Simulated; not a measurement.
# O2Ni4, a composed functional: a self-consistent calculation at fixed positions

Program: an electronic-structure code (development build), plane waves with its own PAW datasets. The cell is a known structure type with other elements put in, at an estimated volume. It was generated, and needn't be a real material.

## Input

Lengths are in Å, energies in eV and positions fractional. Keys for the starting density, mixing and convergence are left out.

```yaml
crystal:
  lattice:
    - [0.0, 3.047832, 3.047832]
    - [3.047832, 0.0, 3.047832]
    - [3.047832, 3.047832, 0.0]
  atoms:
    - { symbol: O, position: [0.0, 0.0, 0.0] }
    - { symbol: O, position: [0.25, 0.25, 0.25] }
    - { symbol: Ni, position: [0.625, 0.625, 0.625] }
    - { symbol: Ni, position: [0.125, 0.625, 0.625] }
    - { symbol: Ni, position: [0.625, 0.625, 0.125] }
    - { symbol: Ni, position: [0.625, 0.125, 0.625] }
kpoints:
  mp_grid: { grid: [5, 5, 5], shift: [0.0, 0.0, 0.0] }
magnetization:
  spin_polarized: false
scf:
  occupations: { method: fermi_dirac }
  lower_state_search: "off"
hamiltonian:
  pseudopotentials: { kind: paw }
  xc: { exchange: slater, correlation: pbe }
basis:
  ecutwfc: 420
```

## Result

- Free energy: -24055.5655 eV per cell, -4009.2609 eV per atom (its zero depends on the PAW datasets)
- Energy extrapolated to zero smearing: -24055.3753 eV per cell
- Valence electrons: 84
- k-points at the start of the run: 10
- Spin: not polarised

Electrons near each atom are the smooth valence density's integral over a sphere (radii in Å: O 0.95, Ni 1.38). The spheres may overlap, only waves up to 11 Å⁻¹ are summed, and the values aren't ionic charges.

| Atom | Electrons |
|---|---|
| O 1 | 5.29 |
| O 2 | 5.29 |
| Ni 3 | 18.53 |
| Ni 4 | 18.53 |
| Ni 5 | 18.53 |
| Ni 6 | 18.53 |

Long-wave Fourier components of the smooth valence density, as its integral over the cell times exp(-iG·r), in electrons:

| h k l | d, Å | Re | Im |
|---|---|---|---|
| 0 0 1 | 3.519 | -15.8 | 15.8 |
| 0 1 0 | 3.519 | -15.8 | 15.8 |
| 1 0 0 | 3.519 | -15.8 | 15.8 |
| 1 1 1 | 3.519 | -15.8 | -15.8 |
| 0 1 -1 | 2.155 | 6.45 | 0.00 |
| 1 0 -1 | 2.155 | 6.45 | 0.00 |
| 1 1 2 | 2.155 | 6.45 | 0.00 |
| 1 2 1 | 2.155 | 6.45 | 0.00 |
| 1 -1 0 | 2.155 | 6.45 | 0.00 |
| 2 1 1 | 2.155 | 6.45 | 0.00 |
| 0 1 2 | 1.838 | 16.2 | 16.2 |
| 0 2 1 | 1.838 | 16.2 | 16.2 |
| 1 0 2 | 1.838 | 16.2 | 16.2 |
| 1 1 -1 | 1.838 | 16.2 | -16.2 |

This state isn't known to be the ground state.
